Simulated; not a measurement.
# PtRb2Cl6, PBE with spin-orbit coupling: a self-consistent calculation at fixed positions

Program: an electronic-structure code (development build), plane waves with its own PAW datasets. The cell is a known structure type with other elements put in, at an estimated volume. It was generated, and needn't be a real material.

## Input

Lengths are in Å, energies in eV and positions fractional. Keys for the starting density, mixing and convergence are left out.

```yaml
crystal:
  lattice:
    - [0.0, 5.05857, 5.05857]
    - [5.05857, 0.0, 5.05857]
    - [5.05857, 5.05857, 0.0]
  atoms:
    - { symbol: Pt, position: [0.0, 0.0, 0.0] }
    - { symbol: Rb, position: [0.25, 0.25, 0.25] }
    - { symbol: Rb, position: [0.75, 0.75, 0.75] }
    - { symbol: Cl, position: [0.77, 0.23, 0.23] }
    - { symbol: Cl, position: [0.23, 0.77, 0.23] }
    - { symbol: Cl, position: [0.23, 0.77, 0.77] }
    - { symbol: Cl, position: [0.77, 0.23, 0.77] }
    - { symbol: Cl, position: [0.23, 0.23, 0.77] }
    - { symbol: Cl, position: [0.77, 0.77, 0.23] }
kpoints:
  mp_grid: { grid: [3, 3, 3], shift: [0.0, 0.0, 0.0] }
magnetization:
  noncollinear: true
  spin_orbit: true
scf:
  occupations: { method: fermi_dirac }
hamiltonian:
  pseudopotentials: { kind: paw_fr }
  xc: pbe
basis:
  ecutwfc: 420
```

## Result

- Free energy: -25581.6782 eV per cell, -2842.4087 eV per atom (its zero depends on the PAW datasets)
- Energy extrapolated to zero smearing: -25581.6781 eV per cell
- Valence electrons: 78
- k-points at the start of the run: 4
- Spin: spinor wavefunctions, with every site's spin moment under 0.01 μB

Electrons near each atom are the smooth valence density's integral over a sphere (radii in Å: Pt 1.40, Rb 1.40, Cl 1.28). The spheres may overlap, only waves up to 11 Å⁻¹ are summed, and the values aren't ionic charges.

| Atom | Electrons |
|---|---|
| Pt 1 | 17.16 |
| Rb 2 | 7.44 |
| Rb 3 | 7.44 |
| Cl 4 | 6.24 |
| Cl 5 | 6.24 |
| Cl 6 | 6.24 |
| Cl 7 | 6.24 |
| Cl 8 | 6.24 |
| Cl 9 | 6.24 |

Long-wave Fourier components of the smooth valence density, as its integral over the cell times exp(-iG·r), in electrons:

| h k l | d, Å | Re | Im |
|---|---|---|---|
| 0 0 1 | 5.841 | 19.8 | 0.00 |
| 0 1 0 | 5.841 | 19.8 | 0.00 |
| 1 0 0 | 5.841 | 19.8 | 0.00 |
| 1 1 1 | 5.841 | 19.8 | 0.00 |
| 0 1 1 | 5.059 | 12.9 | 0.00 |
| 1 0 1 | 5.059 | 12.9 | 0.00 |
| 1 1 0 | 5.059 | 12.9 | 0.00 |
| 0 1 -1 | 3.577 | 14.1 | 0.00 |
| 1 0 -1 | 3.577 | 14.1 | 0.00 |
| 1 1 2 | 3.577 | 14.1 | 0.00 |
| 1 -1 0 | 3.577 | 14.1 | 0.00 |
| 1 2 1 | 3.577 | 14.1 | 0.00 |
| 2 1 1 | 3.577 | 14.1 | 0.00 |
| 0 1 2 | 3.050 | 9.97 | 0.00 |

This state isn't known to be the ground state.
